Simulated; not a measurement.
# HgLu, HSE06: a self-consistent calculation at fixed positions

Program: an electronic-structure code (development build), plane waves with its own PAW datasets. The cell is strained, with displaced atoms. It was generated, and needn't be a real material.

## Input

Lengths are in Å, energies in eV and positions fractional. Keys for the starting density, mixing and convergence are left out.

```yaml
crystal:
  lattice:
    - [3.487428, -0.020085, -0.004753]
    - [-0.020085, 3.450858, -0.022316]
    - [-0.004753, -0.022316, 3.494904]
  atoms:
    - { symbol: Hg, position: [0.988188, 0.02705, 0.004889] }
    - { symbol: Lu, position: [0.560604, 0.624691, 0.490979] }
kpoints:
  mp_grid: { grid: [3, 3, 3], shift: [0, 0, 0] }
magnetization:
  spin_polarized: false
scf:
  occupations: { method: fermi_dirac, width: 0.0234 }
hamiltonian:
  pseudopotentials: { kind: paw }
  xc: hse06
basis:
  ecutwfc: 420
```

## Result

The hybrid ran on the mesh above. Its free energy and density were then corrected to a 5×5×5 mesh, by adding the change that a PBE run showed between the two meshes.

- Free energy: -28549.1658 eV per cell, -14274.5829 eV per atom (its zero depends on the PAW datasets)
- Valence electrons: 45
- k-points at the start of the run: 14
- Spin: not polarised

Electrons near each atom are the smooth valence density's integral over a sphere (radii in Å: Hg 1.40, Lu 1.40). The spheres may overlap, only waves up to 11 Å⁻¹ are summed, and the values aren't ionic charges.

| Atom | Electrons |
|---|---|
| Hg 1 | 18.93 |
| Lu 2 | 23.01 |

Long-wave Fourier components of the smooth valence density, as its integral over the cell times exp(-iG·r), in electrons:

| h k l | d, Å | Re | Im |
|---|---|---|---|
| 0 0 1 | 3.495 | -4.56 | -1.49 |
| 1 0 0 | 3.487 | -3.28 | 7.99 |
| 0 1 0 | 3.450 | 0.63 | 10.7 |
| 1 0 -1 | 2.472 | 23.9 | -5.30 |
| 0 1 -1 | 2.471 | 20.3 | -12.7 |
| 1 -1 0 | 2.467 | 23.8 | 8.38 |
| 1 0 1 | 2.465 | 24.5 | -4.33 |
| 0 1 1 | 2.440 | 21.1 | -11.9 |
| 1 1 0 | 2.439 | 16.0 | -14.6 |
| 1 -1 1 | 2.022 | -3.83 | -4.02 |
| 1 1 -1 | 2.010 | 3.32 | 11.5 |
| 1 -1 -1 | 2.009 | -4.52 | -2.21 |
| 1 1 1 | 1.990 | 1.89 | 10.3 |
| 0 0 2 | 1.747 | 16.7 | 0.84 |

This state isn't known to be the ground state.
